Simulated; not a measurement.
# PtIn2, PBE: a self-consistent calculation at fixed positions

Program: an electronic-structure code (development build), plane waves with its own PAW datasets. The cell matches entry 9009034 of the Crystallography Open Database, at 1.025 times its volume per atom.

## Input

Lengths are in Å, energies in eV and positions fractional. Keys for the starting density, mixing and convergence are left out.

```yaml
crystal:
  lattice:
    - [0.0, 3.202429, 3.202429]
    - [3.202429, 0.0, 3.202429]
    - [3.202429, 3.202429, 0.0]
  atoms:
    - { symbol: Pt, position: [0.0, 0.0, 0.0] }
    - { symbol: In, position: [0.25, 0.25, 0.25] }
    - { symbol: In, position: [0.75, 0.75, 0.75] }
kpoints:
  mp_grid: { grid: [5, 5, 5], shift: [0.0, 0.0, 0.0] }
magnetization:
  spin_polarized: false
scf:
  occupations: { method: fermi_dirac, width: 0.014 }
  lower_state_search: "off"
hamiltonian:
  pseudopotentials: { kind: paw }
  xc: pbe
basis:
  ecutwfc: 420
```

## Result

- Free energy: -23720.0942 eV per cell, -7906.6981 eV per atom (its zero depends on the PAW datasets)
- Energy extrapolated to zero smearing: -23720.0920 eV per cell
- Valence electrons: 44
- k-points at the start of the run: 10
- Spin: not polarised

Electrons near each atom are the smooth valence density's integral over a sphere (radii in Å: Pt 1.40, In 1.40). The spheres may overlap, only waves up to 11 Å⁻¹ are summed, and the values aren't ionic charges.

| Atom | Electrons |
|---|---|
| Pt 1 | 17.11 |
| In 2 | 11.53 |
| In 3 | 11.53 |

Long-wave Fourier components of the smooth valence density, as its integral over the cell times exp(-iG·r), in electrons:

| h k l | d, Å | Re | Im |
|---|---|---|---|
| 0 1 0 | 3.698 | 12.8 | 0.00 |
| 1 0 0 | 3.698 | 12.8 | 0.00 |
| 0 0 1 | 3.698 | 12.8 | 0.00 |
| 1 1 1 | 3.698 | 12.8 | 0.00 |
| 0 1 1 | 3.202 | -4.39 | 0.00 |
| 1 0 1 | 3.202 | -4.39 | 0.00 |
| 1 1 0 | 3.202 | -4.39 | 0.00 |
| 1 -1 0 | 2.264 | 18.9 | 0.00 |
| 0 1 -1 | 2.264 | 18.9 | 0.00 |
| 1 0 -1 | 2.264 | 18.9 | 0.00 |
| 1 1 2 | 2.264 | 18.9 | 0.00 |
| 1 2 1 | 2.264 | 18.9 | 0.00 |
| 2 1 1 | 2.264 | 18.9 | 0.00 |
| 0 2 1 | 1.931 | 5.91 | 0.00 |

This state isn't known to be the ground state.
